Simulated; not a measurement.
# Sr2Cu6P5Ga, a composed functional: a self-consistent calculation at fixed positions

Program: an electronic-structure code (development build), plane waves with its own PAW datasets. The cell is a crystal's, with a point defect. It was generated, and needn't be a real material.

## Input

Lengths are in Å, energies in eV and positions fractional. Keys for the starting density, mixing and convergence are left out.

```yaml
crystal:
  lattice:
    - [-0.013816, 4.166064, -0.033467]
    - [4.162648, -0.013816, 0.010915]
    - [2.041733, 2.176334, -12.47925]
  atoms:
    - { symbol: Sr, position: [0.392245, 0.383402, 0.298347] }
    - { symbol: Sr, position: [0.718085, 0.616764, 0.713624] }
    - { symbol: Cu, position: [0.044771, 0.526038, 0.911578] }
    - { symbol: Cu, position: [0.575663, 0.057856, 0.911932] }
    - { symbol: Cu, position: [0.924188, 0.389738, 0.086306] }
    - { symbol: Cu, position: [0.404698, 0.936519, 0.098198] }
    - { symbol: Cu, position: [0.677695, 0.234746, 0.513782] }
    - { symbol: Cu, position: [0.246757, 0.753315, 0.494989] }
    - { symbol: P, position: [0.420339, 0.528872, 0.016715] }
    - { symbol: P, position: [0.087953, 0.140108, 0.783767] }
    - { symbol: P, position: [0.936675, 0.893093, 0.194589] }
    - { symbol: P, position: [0.206067, 0.207136, 0.590559] }
    - { symbol: P, position: [0.788861, 0.794806, 0.409772] }
    - { symbol: Ga, position: [0.11577, 0.026811, 0.963429] }
kpoints:
  mp_grid: { grid: [5, 5, 2], shift: [0.5, 0.5, 0.5] }
magnetization:
  spin_polarized: false
scf:
  occupations: { method: gaussian, width: 0.0107 }
  lower_state_search: "off"
hamiltonian:
  pseudopotentials: { kind: paw }
  xc: { exchange: { rpw86: 0.84, slater: 0.16 }, correlation: pbe }
basis:
  ecutwfc: 420
```

## Result

- Free energy: -54488.5101 eV per cell, -3892.0364 eV per atom (its zero depends on the PAW datasets)
- Energy extrapolated to zero smearing: -54488.5099 eV per cell
- Valence electrons: 172
- k-points at the start of the run: 25
- Spin: not polarised

Electrons near each atom are the smooth valence density's integral over a sphere (radii in Å: Sr 1.40, Cu 1.40, P 1.39, Ga 1.40). The spheres may overlap, only waves up to 11 Å⁻¹ are summed, and the values aren't ionic charges.

| Atom | Electrons |
|---|---|
| Sr 1 | 8.11 |
| Sr 2 | 8.20 |
| Cu 3 | 19.32 |
| Cu 4 | 19.39 |
| Cu 5 | 19.22 |
| Cu 6 | 19.37 |
| Cu 7 | 18.95 |
| Cu 8 | 18.84 |
| P 9 | 5.31 |
| P 10 | 4.79 |
| P 11 | 4.75 |
| P 12 | 5.00 |
| P 13 | 4.64 |
| Ga 14 | 13.61 |

Long-wave Fourier components of the smooth valence density, as its integral over the cell times exp(-iG·r), in electrons:

| h k l | d, Å | Re | Im |
|---|---|---|---|
| 0 0 1 | 12.467 | 32.4 | 3.00 |
| 0 0 2 | 6.233 | 62.3 | 1.89 |
| 0 0 3 | 4.155 | -24.1 | 7.06 |
| 1 0 1 | 4.119 | 8.77 | 0.52 |
| 0 1 0 | 4.109 | 7.41 | -8.81 |
| 0 1 1 | 4.102 | 9.65 | -7.65 |
| 1 0 0 | 4.098 | 1.24 | -6.93 |
| 1 0 2 | 3.748 | 4.91 | -5.84 |
| 0 1 -1 | 3.730 | 7.17 | -6.81 |
| 0 1 2 | 3.714 | 9.91 | -4.76 |
| 1 0 -1 | 3.700 | 23.0 | -10.3 |
| 1 0 3 | 3.223 | 9.26 | -0.60 |
| 0 1 -2 | 3.204 | 13.2 | -4.26 |
| 0 1 3 | 3.188 | 5.16 | 1.77 |

This state isn't known to be the ground state.
